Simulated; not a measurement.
# SbMn2Na3O6, PBE: a self-consistent calculation at fixed positions

Program: an electronic-structure code (development build), plane waves with its own PAW datasets. The cell is disordered. It was generated, and needn't be a real material.

## Input

Lengths are in Å, energies in eV and positions fractional. Keys for the starting density, mixing and convergence are left out.

```yaml
crystal:
  lattice:
    - [6.048399, 0.096906, -0.328099]
    - [-1.251938, 4.654768, -0.147404]
    - [-0.463501, 0.278853, 5.000262]
  atoms:
    - { symbol: Sb, position: [0.285465, 0.389852, 0.546605] }
    - { symbol: Mn, position: [0.532874, 0.097204, 0.828544] }
    - { symbol: Mn, position: [0.654982, 0.635544, 0.833464] }
    - { symbol: Na, position: [0.385712, 0.940419, 0.309527] }
    - { symbol: Na, position: [0.688408, 0.535845, 0.343382] }
    - { symbol: Na, position: [0.10026, 0.774863, 0.749287] }
    - { symbol: O, position: [0.015736, 0.596232, 0.160929] }
    - { symbol: O, position: [0.797301, 0.126946, 0.43653] }
    - { symbol: O, position: [0.048837, 0.035708, 0.370672] }
    - { symbol: O, position: [0.864322, 0.04579, 0.826249] }
    - { symbol: O, position: [0.023732, 0.344508, 0.954144] }
    - { symbol: O, position: [0.821222, 0.00752, 0.143277] }
kpoints:
  mp_grid: { grid: [3, 4, 4], shift: [0.5, 0.0, 0.5] }
magnetization:
  spin_polarized: false
scf:
  occupations: { method: fermi_dirac }
  lower_state_search: "off"
hamiltonian:
  pseudopotentials: { kind: paw }
  xc: pbe
basis:
  ecutwfc: 420
```

## Result

- Free energy: -22121.3728 eV per cell, -1843.4477 eV per atom (its zero depends on the PAW datasets)
- Energy extrapolated to zero smearing: -22121.1682 eV per cell
- Valence electrons: 108
- k-points at the start of the run: 24
- Spin: not polarised

Electrons near each atom are the smooth valence density's integral over a sphere (radii in Å: Sb 1.40, Mn 1.40, Na 1.40, O 0.95). The spheres may overlap, only waves up to 11 Å⁻¹ are summed, and the values aren't ionic charges.

| Atom | Electrons |
|---|---|
| Sb 1 | 13.32 |
| Mn 2 | 14.55 |
| Mn 3 | 14.52 |
| Na 4 | 8.62 |
| Na 5 | 8.70 |
| Na 6 | 8.75 |
| O 7 | 5.48 |
| O 8 | 5.49 |
| O 9 | 5.59 |
| O 10 | 5.60 |
| O 11 | 5.48 |
| O 12 | 5.57 |

Long-wave Fourier components of the smooth valence density, as its integral over the cell times exp(-iG·r), in electrons:

| h k l | d, Å | Re | Im |
|---|---|---|---|
| 1 0 0 | 5.822 | -2.33 | 10.1 |
| 0 0 1 | 4.976 | -1.07 | 11.6 |
| 0 1 0 | 4.679 | 5.51 | -1.04 |
| 1 -1 0 | 4.163 | 3.49 | 0.41 |
| 1 0 -1 | 4.070 | 3.97 | 23.7 |
| 1 0 1 | 3.549 | 1.07 | 4.67 |
| 0 1 1 | 3.430 | 2.65 | 4.69 |
| 0 1 -1 | 3.388 | 3.99 | 7.49 |
| 1 -1 -1 | 3.380 | -9.86 | -3.62 |
| 1 1 0 | 3.285 | -4.20 | 3.66 |
| 1 -1 1 | 3.033 | -8.56 | 2.71 |
| 2 0 0 | 2.911 | 1.12 | -9.14 |
| 1 1 -1 | 2.833 | 4.42 | 1.83 |
| 2 -1 0 | 2.787 | -0.13 | 17.8 |

This state isn't known to be the ground state.
